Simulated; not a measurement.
# Fe3Si2Ho2, r2SCAN +U: a self-consistent calculation at fixed positions

Program: an electronic-structure code (development build), plane waves with its own PAW datasets. The cell is a known structure type with other elements put in, at an estimated volume. It was generated, and needn't be a real material.

## Input

Lengths are in Å, energies in eV and positions fractional. Keys for the starting density, mixing and convergence are left out.

```yaml
crystal:
  lattice:
    - [0.0, 3.91272423, 0.0]
    - [4.91703848, -1.95636211, 0.0]
    - [1.20010611, 0.0, -6.28283548]
  atoms:
    - { symbol: Fe, position: [0.3058, 0.6116, 0.8655], spin: 4.0 }
    - { symbol: Fe, position: [0.6942, 0.3884, 0.1345], spin: 4.0 }
    - { symbol: Si, position: [0.0933, 0.1866, 0.3609] }
    - { symbol: Si, position: [0.9067, 0.8134, 0.6391] }
    - { symbol: Fe, position: [0.0, 0.0, 0.0], spin: 4.0 }
    - { symbol: Ho, position: [0.6195, 0.239, 0.6774], spin: 4.0 }
    - { symbol: Ho, position: [0.3805, 0.761, 0.3226], spin: 4.0 }
kpoints:
  mp_grid: { grid: [5, 4, 3], shift: [0.5, 0.5, 0.5] }
magnetization:
  spin_polarized: true
scf:
  occupations: { method: fermi_dirac, width: 0.0253 }
hamiltonian:
  pseudopotentials: { kind: paw }
  xc: r2scan
  hubbard: { projectors: atomic, sites: [{ species: Ho, l: f, u_eff: 4.67 }] }
basis:
  ecutwfc: 500
```

## Result

- Free energy: -37400.9924 eV per cell, -5342.9989 eV per atom (its zero depends on the PAW datasets)
- Energy extrapolated to zero smearing: -37400.9884 eV per cell
- Valence electrons: 98
- k-points at the start of the run: 30 (the crystal's symmetry wasn't imposed)
- Spin: collinear
- Total spin moment of the cell: about -1.2 μB

Electrons near each atom are the smooth valence density's integral over a sphere (radii in Å: Fe 1.40, Si 1.40, Ho 1.40). The spheres may overlap, only waves up to 11 Å⁻¹ are summed, and the values aren't ionic charges. The spin moments are the program's own, from other spheres that don't overlap.

| Atom | Electrons | Spin moment, μB |
|---|---|---|
| Fe 1 | 15.39 | 2.87 |
| Fe 2 | 15.39 | 2.87 |
| Si 3 | 3.70 | -0.01 |
| Si 4 | 3.70 | -0.01 |
| Fe 5 | 15.35 | 2.81 |
| Ho 6 | 18.92 | -4.22 |
| Ho 7 | 18.92 | -4.22 |

Long-wave Fourier components of the smooth valence density, as its integral over the cell times exp(-iG·r), in electrons:

| h k l | d, Å | Re | Im |
|---|---|---|---|
| 0 0 1 | 6.283 | 13.9 | 0.00 |
| 0 1 0 | 4.830 | -3.01 | 0.00 |
| 0 1 1 | 4.232 | 11.1 | 0.00 |
| 1 0 0 | 3.627 | -15.3 | 0.00 |
| 1 -1 0 | 3.627 | -15.3 | 0.00 |
| 0 1 -1 | 3.523 | -14.2 | 0.00 |
| 1 0 1 | 3.241 | 12.4 | 0.00 |
| 1 -1 -1 | 3.241 | 12.4 | 0.00 |
| 0 0 2 | 3.141 | -8.43 | 0.00 |
| 1 0 -1 | 3.049 | 15.1 | 0.00 |
| 1 -1 1 | 3.049 | 15.1 | 0.00 |
| 0 1 2 | 2.893 | -21.1 | 0.00 |
| 1 1 0 | 2.486 | 41.9 | 0.00 |
| 1 -2 0 | 2.486 | 41.8 | 0.00 |

This state isn't known to be the ground state. An open f shell has many self-consistent states, and a run often ends in a higher one.
